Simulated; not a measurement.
# Er3In, PBE: a self-consistent calculation at fixed positions

Program: an electronic-structure code (development build), plane waves with its own PAW datasets. The cell is a known structure type with other elements put in, at an estimated volume. It was generated, and needn't be a real material.

## Input

Lengths are in Å, energies in eV and positions fractional. Keys for the starting density, mixing and convergence are left out.

```yaml
crystal:
  lattice:
    - [4.78214894, 0.0, 0.0]
    - [0.0, 4.78214894, 0.0]
    - [0.0, 0.0, 4.78214894]
  atoms:
    - { symbol: Er, position: [0.0, 0.5, 0.5] }
    - { symbol: Er, position: [0.5, 0.0, 0.5] }
    - { symbol: Er, position: [0.5, 0.5, 0.0] }
    - { symbol: In, position: [0.0, 0.0, 0.0] }
kpoints:
  mp_grid: { grid: [4, 4, 4], shift: [0.0, 0.0, 0.0] }
magnetization:
  spin_polarized: false
scf:
  occupations: { method: fermi_dirac }
hamiltonian:
  pseudopotentials: { kind: paw }
  xc: pbe
basis:
  ecutwfc: 420
```

## Result

- Free energy: -41857.3963 eV per cell, -10464.3491 eV per atom (its zero depends on the PAW datasets)
- Energy extrapolated to zero smearing: -41856.6033 eV per cell
- Valence electrons: 79
- k-points at the start of the run: 10
- Spin: not polarised

Electrons near each atom are the smooth valence density's integral over a sphere (radii in Å: Er 1.40, In 1.40). The spheres may overlap, only waves up to 11 Å⁻¹ are summed, and the values aren't ionic charges.

| Atom | Electrons |
|---|---|
| Er 1 | 20.06 |
| Er 2 | 20.06 |
| Er 3 | 20.06 |
| In 4 | 11.56 |

Long-wave Fourier components of the smooth valence density, as its integral over the cell times exp(-iG·r), in electrons:

| h k l | d, Å | Re | Im |
|---|---|---|---|
| 0 0 1 | 4.782 | -7.90 | 0.00 |
| 0 1 0 | 4.782 | -7.90 | 0.00 |
| 1 0 0 | 4.782 | -7.90 | 0.00 |
| 0 1 1 | 3.381 | -7.18 | 0.00 |
| 0 1 -1 | 3.381 | -7.18 | 0.00 |
| 1 0 1 | 3.381 | -7.18 | 0.00 |
| 1 0 -1 | 3.381 | -7.18 | 0.00 |
| 1 1 0 | 3.381 | -7.18 | 0.00 |
| 1 -1 0 | 3.381 | -7.18 | 0.00 |
| 1 1 1 | 2.761 | 48.2 | 0.00 |
| 1 1 -1 | 2.761 | 48.2 | 0.00 |
| 1 -1 1 | 2.761 | 48.2 | 0.00 |
| 1 -1 -1 | 2.761 | 48.2 | 0.00 |
| 0 0 2 | 2.391 | 43.0 | 0.00 |

This state isn't known to be the ground state.
